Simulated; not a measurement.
# Mo2P2O10, PBE: a self-consistent calculation at fixed positions

Program: an electronic-structure code (development build), plane waves with its own PAW datasets. The cell is strained, with displaced atoms. It was generated, and needn't be a real material.

## Input

Lengths are in Å, energies in eV and positions fractional. Keys for the starting density, mixing and convergence are left out.

```yaml
crystal:
  lattice:
    - [3.844967, 3.701392, -0.055703]
    - [3.922728, -3.781219, 0.073111]
    - [3.614786, 0.077242, -6.263857]
  atoms:
    - { symbol: Mo, position: [0.743603, 0.257741, 0.498141] }
    - { symbol: Mo, position: [0.257261, 0.757237, 0.988066] }
    - { symbol: P, position: [0.848487, 0.602326, 0.78048] }
    - { symbol: P, position: [0.624526, 0.856951, 0.273552] }
    - { symbol: O, position: [0.054723, 0.421103, 0.269067] }
    - { symbol: O, position: [0.421538, 0.071318, 0.762344] }
    - { symbol: O, position: [0.899126, 0.859095, 0.592984] }
    - { symbol: O, position: [0.889947, 0.923883, 0.083243] }
    - { symbol: O, position: [0.109007, 0.545561, 0.857551] }
    - { symbol: O, position: [0.532361, 0.089214, 0.357123] }
    - { symbol: O, position: [0.766434, 0.371056, 0.734671] }
    - { symbol: O, position: [0.362902, 0.800937, 0.221228] }
    - { symbol: O, position: [0.560203, 0.545499, 0.936454] }
    - { symbol: O, position: [0.546094, 0.547592, 0.447518] }
kpoints:
  mp_grid: { grid: [4, 4, 3], shift: [0.0, 0.5, 0.0] }
magnetization:
  spin_polarized: false
scf:
  occupations: { method: fermi_dirac }
  lower_state_search: "off"
hamiltonian:
  pseudopotentials: { kind: paw }
  xc: pbe
basis:
  ecutwfc: 420
```

## Result

- Free energy: -17097.1808 eV per cell, -1221.2272 eV per atom (its zero depends on the PAW datasets)
- Energy extrapolated to zero smearing: -17097.0447 eV per cell
- Valence electrons: 98
- k-points at the start of the run: 24
- Spin: not polarised

Electrons near each atom are the smooth valence density's integral over a sphere (radii in Å: Mo 1.40, P 1.39, O 0.95). The spheres may overlap, only waves up to 11 Å⁻¹ are summed, and the values aren't ionic charges.

| Atom | Electrons |
|---|---|
| Mo 1 | 13.16 |
| Mo 2 | 12.98 |
| P 3 | 9.52 |
| P 4 | 8.61 |
| O 5 | 5.66 |
| O 6 | 5.69 |
| O 7 | 5.86 |
| O 8 | 5.90 |
| O 9 | 5.74 |
| O 10 | 5.79 |
| O 11 | 5.92 |
| O 12 | 5.78 |
| O 13 | 5.98 |
| O 14 | 5.81 |

Long-wave Fourier components of the smooth valence density, as its integral over the cell times exp(-iG·r), in electrons:

| h k l | d, Å | Re | Im |
|---|---|---|---|
| 0 0 1 | 6.269 | 0.39 | 1.47 |
| 0 1 0 | 5.095 | -5.24 | 9.11 |
| 1 0 0 | 4.918 | -6.74 | 9.33 |
| 1 0 1 | 4.899 | 0.11 | -18.7 |
| 0 1 1 | 4.887 | 0.96 | 15.2 |
| 1 1 1 | 3.879 | 0.75 | 0.11 |
| 1 -1 0 | 3.739 | -22.1 | -2.74 |
| 0 1 -1 | 3.409 | -5.62 | 25.6 |
| 1 1 0 | 3.367 | 12.7 | 0.40 |
| 1 0 -1 | 3.298 | 8.44 | -22.8 |
| 1 0 2 | 3.281 | 4.30 | -6.87 |
| 1 -1 1 | 3.262 | 13.6 | 4.56 |
| 1 1 2 | 3.235 | 34.1 | 0.77 |
| 0 1 2 | 3.226 | 3.10 | -7.44 |

This state isn't known to be the ground state.
